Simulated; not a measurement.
# EuGa2As2, a composed functional: a self-consistent calculation at fixed positions

Program: an electronic-structure code (development build), plane waves with its own PAW datasets. The cell is a known structure type with other elements put in, at an estimated volume. It was generated, and needn't be a real material.

## Input

Lengths are in Å, energies in eV and positions fractional. Keys for the starting density, mixing and convergence are left out.

```yaml
crystal:
  lattice:
    - [0.0, 4.17143254, 0.0]
    - [4.17143254, 0.0, 0.0]
    - [2.08571678, 2.08571678, -6.11116494]
  atoms:
    - { symbol: Eu, position: [0.0, 0.0, 0.0], spin: 7.0 }
    - { symbol: Ga, position: [0.75, 0.25, 0.5] }
    - { symbol: Ga, position: [0.25, 0.75, 0.5] }
    - { symbol: As, position: [0.36109, 0.36109, 0.27782] }
    - { symbol: As, position: [0.63891, 0.63891, 0.72218] }
kpoints:
  mp_grid: { grid: [3, 3, 2], shift: [0, 0, 0] }
magnetization:
  spin_polarized: true
scf:
  occupations: { method: fermi_dirac, width: 0.0263 }
hamiltonian:
  pseudopotentials: { kind: paw }
  xc:
    exchange: pbe
    correlation: pbe
    exx: { coeff: 0.473, omega: 0.334 }
basis:
  ecutwfc: 420
```

## Result

The hybrid ran on the mesh above. Its free energy and density were then corrected to a 5×5×3 mesh, by adding the change that a PBE run showed between the two meshes.

- Free energy: -26057.1974 eV per cell, -5211.4395 eV per atom (its zero depends on the PAW datasets)
- Valence electrons: 73
- k-points at the start of the run: 8
- Spin: collinear
- Total spin moment of the cell: about 7.6 μB

Electrons near each atom are the smooth valence density's integral over a sphere (radii in Å: Eu 1.40, Ga 1.40, As 1.40). The spheres may overlap, only waves up to 11 Å⁻¹ are summed, and the values aren't ionic charges. The spin moments are the program's own, from other spheres that don't overlap.

| Atom | Electrons | Spin moment, μB |
|---|---|---|
| Eu 1 | 14.80 | 7.08 |
| Ga 2 | 12.26 | 0.05 |
| Ga 3 | 12.26 | 0.05 |
| As 4 | 14.32 | 0.02 |
| As 5 | 14.32 | 0.02 |

Long-wave Fourier components of the smooth valence density, as the integral over the cell of the density times exp(-iG·r), in electrons:

| h k l | d, Å | Re | Im |
|---|---|---|---|
| 0 0 1 | 6.111 | -13.7 | 0.00 |
| 0 1 0 | 3.948 | -3.23 | 0.00 |
| 1 0 0 | 3.948 | -3.23 | 0.00 |
| 0 1 1 | 3.948 | -3.23 | 0.00 |
| 1 0 1 | 3.948 | -3.23 | 0.00 |
| 0 0 2 | 3.056 | 9.08 | 0.00 |
| 1 1 1 | 2.950 | 11.6 | 0.00 |
| 1 -1 0 | 2.950 | 11.6 | 0.00 |
| 0 1 2 | 2.915 | 26.7 | 0.00 |
| 0 1 -1 | 2.915 | 26.7 | 0.00 |
| 1 0 2 | 2.915 | 26.7 | 0.00 |
| 1 0 -1 | 2.915 | 26.7 | 0.00 |
| 1 1 0 | 2.656 | 22.5 | 0.00 |
| 1 1 2 | 2.656 | 22.5 | 0.00 |

This state isn't known to be the ground state. The atoms' spin moments are those before the correction to the finer mesh.
